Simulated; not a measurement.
# CrSmO3, a composed functional: a self-consistent calculation at fixed positions

Program: an electronic-structure code (development build), plane waves with its own PAW datasets. The cell matches entry 4124865 of the Crystallography Open Database, at 1.025 times its volume per atom.

## Input

Lengths are in Å, energies in eV and positions fractional. Keys for the starting density, mixing and convergence are left out.

```yaml
crystal:
  lattice:
    - [3.89217194, 0.0, 0.0]
    - [0.0, 3.89217194, 0.0]
    - [0.0, 0.0, 3.89217194]
  atoms:
    - { symbol: Cr, position: [0.5, 0.5, 0.5] }
    - { symbol: Sm, position: [0.0, 0.0, 0.0] }
    - { symbol: O, position: [0.5, 0.5, 0.0] }
    - { symbol: O, position: [0.0, 0.5, 0.5] }
    - { symbol: O, position: [0.5, 0.0, 0.5] }
kpoints:
  mp_grid: { grid: [5, 5, 5], shift: [0.5, 0.5, 0.5] }
magnetization:
  spin_polarized: false
scf:
  occupations: { method: fermi_dirac }
  lower_state_search: "off"
hamiltonian:
  pseudopotentials: { kind: paw }
  xc: { exchange: { slater: 0.17, b88: 0.83 }, correlation: lda }
basis:
  ecutwfc: 420
```

## Result

- Free energy: -13407.3797 eV per cell, -2681.4759 eV per atom (its zero depends on the PAW datasets)
- Energy extrapolated to zero smearing: -13407.0394 eV per cell
- Valence electrons: 48
- k-points at the start of the run: 10
- Spin: not polarised

Electrons near each atom are the smooth valence density's integral over a sphere (radii in Å: Cr 1.40, Sm 1.40, O 0.95). The spheres may overlap, only waves up to 11 Å⁻¹ are summed, and the values aren't ionic charges.

| Atom | Electrons |
|---|---|
| Cr 1 | 14.45 |
| Sm 2 | 13.58 |
| O 3 | 5.72 |
| O 4 | 5.72 |
| O 5 | 5.72 |

Long-wave Fourier components of the smooth valence density, as the integral over the cell of the density times exp(-iG·r), in electrons:

| h k l | d, Å | Re | Im |
|---|---|---|---|
| 0 0 1 | 3.892 | -5.12 | 0.00 |
| 0 1 0 | 3.892 | -5.12 | 0.00 |
| 1 0 0 | 3.892 | -5.12 | 0.00 |
| 0 1 1 | 2.752 | 12.5 | 0.00 |
| 0 1 -1 | 2.752 | 12.5 | 0.00 |
| 1 0 1 | 2.752 | 12.5 | 0.00 |
| 1 0 -1 | 2.752 | 12.5 | 0.00 |
| 1 1 0 | 2.752 | 12.5 | 0.00 |
| 1 -1 0 | 2.752 | 12.5 | 0.00 |
| 1 1 1 | 2.247 | 9.39 | 0.00 |
| 1 1 -1 | 2.247 | 9.39 | 0.00 |
| 1 -1 1 | 2.247 | 9.39 | 0.00 |
| 1 -1 -1 | 2.247 | 9.39 | 0.00 |
| 0 0 2 | 1.946 | 20.0 | 0.00 |

This state isn't known to be the ground state. Spin polarisation was switched off, and a magnetic state may lie much lower.
